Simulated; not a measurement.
# Bi2O4BrEr, r2SCAN: a self-consistent calculation at fixed positions

Program: an electronic-structure code (development build), plane waves with its own PAW datasets. The cell matches entry 1526525 of the Crystallography Open Database, at 1.020 times its volume per atom.

## Input

Lengths are in Å, energies in eV and positions fractional. Keys for the starting density, mixing and convergence are left out.

```yaml
crystal:
  lattice:
    - [3.88478112, 0.0, 0.0]
    - [0.0, 3.88478112, 0.0]
    - [0.0, 0.0, 9.20116818]
  atoms:
    - { symbol: Bi, position: [0.5, 0.5, 0.7285] }
    - { symbol: Bi, position: [0.5, 0.5, 0.2715] }
    - { symbol: O, position: [0.5, 0.0, 0.85] }
    - { symbol: O, position: [0.0, 0.5, 0.85] }
    - { symbol: O, position: [0.5, 0.0, 0.15] }
    - { symbol: O, position: [0.0, 0.5, 0.15] }
    - { symbol: Br, position: [0.0, 0.0, 0.5] }
    - { symbol: Er, position: [0.0, 0.0, 0.0], spin: 3.0 }
kpoints:
  mp_grid: { grid: [5, 5, 2], shift: [0.5, 0.5, 0.0] }
magnetization:
  spin_polarized: true
scf:
  occupations: { method: gaussian, width: 0.1399 }
hamiltonian:
  pseudopotentials: { kind: paw }
  xc: r2scan
basis:
  ecutwfc: 500
```

## Result

- Free energy: -41995.7423 eV per cell, -5249.4678 eV per atom (its zero depends on the PAW datasets)
- Energy extrapolated to zero smearing: -41995.7423 eV per cell
- Valence electrons: 83
- k-points at the start of the run: 26 (the crystal's symmetry wasn't imposed)
- Spin: collinear
- Total spin moment of the cell: about 3.0 μB

Electrons near each atom are the smooth valence density's integral over a sphere (radii in Å: Bi 1.40, O 0.95, Br 1.40, Er 1.40). The spheres may overlap, only waves up to 11 Å⁻¹ are summed, and the values aren't ionic charges. The spin moments are the program's own, from other spheres that don't overlap.

| Atom | Electrons | Spin moment, μB |
|---|---|---|
| Bi 1 | 12.70 | 0.00 |
| Bi 2 | 12.70 | 0.00 |
| O 3 | 5.73 | 0.00 |
| O 4 | 5.73 | 0.01 |
| O 5 | 5.73 | 0.00 |
| O 6 | 5.73 | 0.01 |
| Br 7 | 6.11 | 0.00 |
| Er 8 | 19.82 | 2.96 |

Long-wave Fourier components of the smooth valence density, as its integral over the cell times exp(-iG·r), in electrons:

| h k l | d, Å | Re | Im |
|---|---|---|---|
| 0 0 1 | 9.201 | 24.4 | 0.00 |
| 0 0 2 | 4.601 | -5.02 | 0.00 |
| 0 1 0 | 3.885 | 1.30 | 0.00 |
| 1 0 0 | 3.885 | 1.30 | 0.00 |
| 0 1 1 | 3.579 | 14.7 | 0.00 |
| 0 1 -1 | 3.579 | 14.7 | 0.00 |
| 1 0 1 | 3.579 | 14.7 | 0.00 |
| 1 0 -1 | 3.579 | 14.7 | 0.00 |
| 0 0 3 | 3.067 | 0.42 | 0.00 |
| 0 1 2 | 2.968 | 32.0 | 0.00 |
| 0 1 -2 | 2.968 | 32.0 | 0.00 |
| 1 0 2 | 2.968 | 32.0 | 0.00 |
| 1 0 -2 | 2.968 | 32.1 | 0.00 |
| 1 1 0 | 2.747 | 13.0 | 0.00 |

This state isn't known to be the ground state. An open f shell has many self-consistent states, and a run often ends in a higher one.
